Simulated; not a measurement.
# Te2S2, PBE: a self-consistent calculation at fixed positions

Program: an electronic-structure code (development build), plane waves with its own PAW datasets. The cell is a known structure type with other elements put in, then strained and with its atoms displaced. It was generated, and needn't be a real material.

## Input

Lengths are in Å, energies in eV and positions fractional. Keys for the starting density, mixing and convergence are left out.

```yaml
crystal:
  lattice:
    - [2.114186, 3.656212, 0.00065]
    - [-2.113777, 3.655975, 0.002541]
    - [-0.002563, 0.002496, 5.726127]
  atoms:
    - { symbol: Te, position: [0.376653, 0.28351, 0.271717] }
    - { symbol: Te, position: [0.688929, 0.657881, 0.736386] }
    - { symbol: S, position: [0.96796, 0.015372, 0.97427] }
    - { symbol: S, position: [0.081238, 0.997836, 0.481892] }
kpoints:
  mp_grid: { grid: [5, 5, 3], shift: [0.0, 0.0, 0.0] }
magnetization:
  spin_polarized: false
scf:
  occupations: { method: fermi_dirac }
  lower_state_search: "off"
hamiltonian:
  pseudopotentials: { kind: paw }
  xc: pbe
basis:
  ecutwfc: 420
```

## Result

- Free energy: -15761.4329 eV per cell, -3940.3582 eV per atom (its zero depends on the PAW datasets)
- Energy extrapolated to zero smearing: -15761.3858 eV per cell
- Valence electrons: 44
- k-points at the start of the run: 38
- Spin: not polarised

Electrons near each atom are the smooth valence density's integral over a sphere (radii in Å: Te 1.40, S 1.32). The spheres may overlap, only waves up to 11 Å⁻¹ are summed, and the values aren't ionic charges.

| Atom | Electrons |
|---|---|
| Te 1 | 14.03 |
| Te 2 | 13.98 |
| S 3 | 5.21 |
| S 4 | 5.33 |

Long-wave Fourier components of the smooth valence density, as its integral over the cell times exp(-iG·r), in electrons:

| h k l | d, Å | Re | Im |
|---|---|---|---|
| 0 0 1 | 5.726 | -2.98 | 0.29 |
| 1 0 0 | 3.660 | -5.47 | 1.47 |
| 0 1 0 | 3.660 | -1.40 | -1.79 |
| 1 1 0 | 3.656 | -5.62 | -0.97 |
| 0 1 1 | 3.086 | -16.5 | -2.82 |
| 1 0 -1 | 3.084 | 17.2 | -1.38 |
| 1 0 1 | 3.084 | -14.2 | 5.31 |
| 1 1 1 | 3.083 | 17.1 | 0.94 |
| 0 1 -1 | 3.082 | 17.9 | 3.41 |
| 1 1 -1 | 3.080 | -14.2 | 1.30 |
| 0 0 2 | 2.863 | -12.8 | 2.17 |
| 0 1 2 | 2.256 | 10.5 | 1.66 |
| 1 0 -2 | 2.256 | 7.14 | -1.70 |
| 1 1 2 | 2.255 | 7.34 | -0.11 |

This state isn't known to be the ground state.
